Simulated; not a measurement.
# Lu2Sr2Cu2S6, a composed functional: a self-consistent calculation at fixed positions

Program: an electronic-structure code (development build), plane waves with its own PAW datasets. The cell is disordered. It was generated, and needn't be a real material.

## Input

Lengths are in Å, energies in eV and positions fractional. Keys for the starting density, mixing and convergence are left out.

```yaml
crystal:
  lattice:
    - [6.38544, -0.0011, -0.313333]
    - [0.051348, 6.798759, 0.311716]
    - [-0.324957, -0.125315, 5.968764]
  atoms:
    - { symbol: Lu, position: [0.841106, 0.146749, 0.486412] }
    - { symbol: Lu, position: [0.464878, 0.454335, 0.61145] }
    - { symbol: Sr, position: [0.068099, 0.09555, 0.007824] }
    - { symbol: Sr, position: [0.559306, 0.979833, 0.899699] }
    - { symbol: Cu, position: [0.133015, 0.514436, 0.160515] }
    - { symbol: Cu, position: [0.318053, 0.057819, 0.452948] }
    - { symbol: S, position: [0.647671, 0.801954, 0.334413] }
    - { symbol: S, position: [0.766305, 0.500502, 0.254215] }
    - { symbol: S, position: [0.045193, 0.796925, 0.385561] }
    - { symbol: S, position: [0.196859, 0.749091, 0.753147] }
    - { symbol: S, position: [0.887126, 0.52128, 0.792285] }
    - { symbol: S, position: [0.464907, 0.337381, 0.121082] }
kpoints:
  mp_grid: { grid: [3, 3, 3], shift: [0.0, 0.5, 0.5] }
magnetization:
  spin_polarized: false
scf:
  occupations: { method: fermi_dirac }
  lower_state_search: "off"
hamiltonian:
  pseudopotentials: { kind: paw }
  xc: { exchange: pbe, correlation: lyp }
basis:
  ecutwfc: 420
```

## Result

- Free energy: -55202.2056 eV per cell, -4600.1838 eV per atom (its zero depends on the PAW datasets)
- Energy extrapolated to zero smearing: -55202.0862 eV per cell
- Valence electrons: 144
- k-points at the start of the run: 14
- Spin: not polarised

Electrons near each atom are the smooth valence density's integral over a sphere (radii in Å: Lu 1.40, Sr 1.40, Cu 1.40, S 1.32). The spheres may overlap, only waves up to 11 Å⁻¹ are summed, and the values aren't ionic charges.

| Atom | Electrons |
|---|---|
| Lu 1 | 22.89 |
| Lu 2 | 22.71 |
| Sr 3 | 8.14 |
| Sr 4 | 8.16 |
| Cu 5 | 18.40 |
| Cu 6 | 18.39 |
| S 7 | 5.40 |
| S 8 | 5.41 |
| S 9 | 5.38 |
| S 10 | 5.36 |
| S 11 | 5.26 |
| S 12 | 5.37 |

Long-wave Fourier components of the smooth valence density, as its integral over the cell times exp(-iG·r), in electrons:

| h k l | d, Å | Re | Im |
|---|---|---|---|
| 0 1 0 | 6.804 | -3.93 | -21.8 |
| 1 0 0 | 6.359 | -2.55 | -10.8 |
| 0 0 1 | 5.945 | -33.8 | -9.39 |
| 1 1 0 | 4.664 | 13.2 | 10.1 |
| 1 -1 0 | 4.628 | -1.24 | 4.48 |
| 1 0 -1 | 4.586 | 19.3 | 11.3 |
| 0 1 1 | 4.533 | -14.4 | 15.9 |
| 0 1 -1 | 4.422 | -14.7 | 17.9 |
| 1 0 1 | 4.135 | 8.37 | -25.8 |
| 1 -1 -1 | 3.827 | -15.9 | -4.90 |
| 1 1 -1 | 3.779 | -28.4 | -13.4 |
| 1 1 1 | 3.569 | -25.5 | 23.9 |
| 1 -1 1 | 3.499 | -7.30 | 16.9 |
| 0 2 0 | 3.402 | 40.4 | -18.6 |

This state isn't known to be the ground state.
